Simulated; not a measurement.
# F2S2Ce2, PBE: a self-consistent calculation at fixed positions

Program: an electronic-structure code (development build), plane waves with its own PAW datasets. The cell is strained, with displaced atoms. It was generated, and needn't be a real material.

## Input

Lengths are in Å, energies in eV and positions fractional. Keys for the starting density, mixing and convergence are left out.

```yaml
crystal:
  lattice:
    - [4.007915, 0.039218, 0.02079]
    - [0.039218, 3.964019, 0.018232]
    - [0.036183, 0.031731, 6.746644]
  atoms:
    - { symbol: F, position: [0.768211, 0.274827, 0.985519] }
    - { symbol: F, position: [0.239035, 0.693181, 0.004826] }
    - { symbol: S, position: [0.279255, 0.200521, 0.644477] }
    - { symbol: S, position: [0.785301, 0.741367, 0.329619] }
    - { symbol: Ce, position: [0.251382, 0.235064, 0.22483] }
    - { symbol: Ce, position: [0.747311, 0.83269, 0.755999] }
kpoints:
  mp_grid: { grid: [5, 5, 3], shift: [0.5, 0.5, 0.5] }
magnetization:
  spin_polarized: false
scf:
  occupations: { method: fermi_dirac }
  lower_state_search: "off"
hamiltonian:
  pseudopotentials: { kind: paw }
  xc: pbe
basis:
  ecutwfc: 420
```

## Result

- Free energy: -16583.0526 eV per cell, -2763.8421 eV per atom (its zero depends on the PAW datasets)
- Energy extrapolated to zero smearing: -16582.7848 eV per cell
- Valence electrons: 50
- k-points at the start of the run: 38
- Spin: not polarised

Electrons near each atom are the smooth valence density's integral over a sphere (radii in Å: F 0.96, S 1.32, Ce 1.40). The spheres may overlap, only waves up to 11 Å⁻¹ are summed, and the values aren't ionic charges.

| Atom | Electrons |
|---|---|
| F 1 | 6.73 |
| F 2 | 6.72 |
| S 3 | 5.54 |
| S 4 | 5.44 |
| Ce 5 | 9.31 |
| Ce 6 | 9.39 |

Long-wave Fourier components of the smooth valence density, as the integral over the cell of the density times exp(-iG·r), in electrons:

| h k l | d, Å | Re | Im |
|---|---|---|---|
| 0 0 1 | 6.746 | 9.45 | 0.03 |
| 1 0 0 | 4.007 | 1.10 | -0.05 |
| 0 1 0 | 3.963 | 1.86 | -0.94 |
| 1 0 1 | 3.461 | -5.43 | -1.44 |
| 0 1 1 | 3.431 | -7.66 | 2.63 |
| 1 0 -1 | 3.430 | 7.54 | 0.87 |
| 0 1 -1 | 3.404 | 0.93 | -3.84 |
| 0 0 2 | 3.373 | -1.84 | -1.02 |
| 1 1 0 | 2.846 | -2.71 | 2.55 |
| 1 -1 0 | 2.791 | 1.47 | 1.15 |
| 1 1 1 | 2.635 | 9.75 | 1.62 |
| 1 1 -1 | 2.609 | 12.3 | -0.04 |
| 1 0 2 | 2.594 | -5.22 | 0.04 |
| 0 1 2 | 2.580 | -8.26 | -1.22 |

This state isn't known to be the ground state. Spin polarisation was switched off, and a magnetic state may lie much lower.
